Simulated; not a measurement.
# O4CaGeEu2, r2SCAN: a self-consistent calculation at fixed positions

Program: an electronic-structure code (development build), plane waves with its own PAW datasets. The cell is a known structure type with other elements put in, then strained and with its atoms displaced. It was generated, and needn't be a real material.

## Input

Lengths are in Å, energies in eV and positions fractional. Keys for the starting density, mixing and convergence are left out.

```yaml
crystal:
  lattice:
    - [-2.972825, 2.992473, 3.716848]
    - [2.973002, -2.925857, 3.665058]
    - [2.948618, 2.90165, -3.66492]
  atoms:
    - { symbol: O, position: [0.366878, 0.330966, 0.400248] }
    - { symbol: O, position: [0.659274, 0.082542, 0.038414] }
    - { symbol: O, position: [0.975912, 0.953799, 0.589335] }
    - { symbol: O, position: [0.021863, 0.651377, 0.981492] }
    - { symbol: Ca, position: [0.469741, 0.479288, 0.956639] }
    - { symbol: Ge, position: [0.992452, 0.014281, 0.000931] }
    - { symbol: Eu, position: [0.800926, 0.321091, 0.499017] }
    - { symbol: Eu, position: [0.264141, 0.788124, 0.508958] }
kpoints:
  mp_grid: { grid: [4, 4, 4], shift: [0.5, 0.0, 0.5] }
magnetization:
  spin_polarized: false
scf:
  occupations: { method: methfessel_paxton, width: 0.0105 }
hamiltonian:
  pseudopotentials: { kind: paw }
  xc: r2scan
basis:
  ecutwfc: 500
```

## Result

- Free energy: -25949.1663 eV per cell, -3243.6458 eV per atom (its zero depends on the PAW datasets)
- Energy extrapolated to zero smearing: -25949.1663 eV per cell
- Valence electrons: 82
- k-points at the start of the run: 32
- Spin: not polarised

Electrons near each atom are the smooth valence density's integral over a sphere (radii in Å: O 0.95, Ca 1.40, Ge 1.40, Eu 1.40). The spheres may overlap, only waves up to 11 Å⁻¹ are summed, and the values aren't ionic charges.

| Atom | Electrons |
|---|---|
| O 1 | 5.67 |
| O 2 | 5.80 |
| O 3 | 5.70 |
| O 4 | 5.76 |
| Ca 5 | 8.39 |
| Ge 6 | 13.19 |
| Eu 7 | 15.27 |
| Eu 8 | 15.02 |

Long-wave Fourier components of the smooth valence density, as its integral over the cell times exp(-iG·r), in electrons:

| h k l | d, Å | Re | Im |
|---|---|---|---|
| 1 0 0 | 4.646 | 11.5 | -0.84 |
| 0 1 0 | 4.619 | 5.83 | -2.57 |
| 1 0 -1 | 4.619 | 3.00 | 1.88 |
| 0 1 -1 | 4.566 | 11.5 | 0.44 |
| 1 -1 0 | 4.194 | -4.26 | -4.70 |
| 0 0 1 | 4.160 | -5.02 | 1.60 |
| 1 1 -1 | 3.691 | -9.43 | 11.3 |
| 1 -1 -1 | 2.961 | 18.8 | 3.00 |
| 1 -1 1 | 2.947 | 19.9 | 5.73 |
| 2 0 -1 | 2.788 | 28.8 | -17.9 |
| 1 1 0 | 2.778 | 29.4 | 6.28 |
| 0 2 -1 | 2.754 | 26.9 | -27.5 |
| 1 1 -2 | 2.744 | 29.4 | 5.02 |
| 2 -1 0 | 2.504 | -0.19 | -7.96 |

This state isn't known to be the ground state.
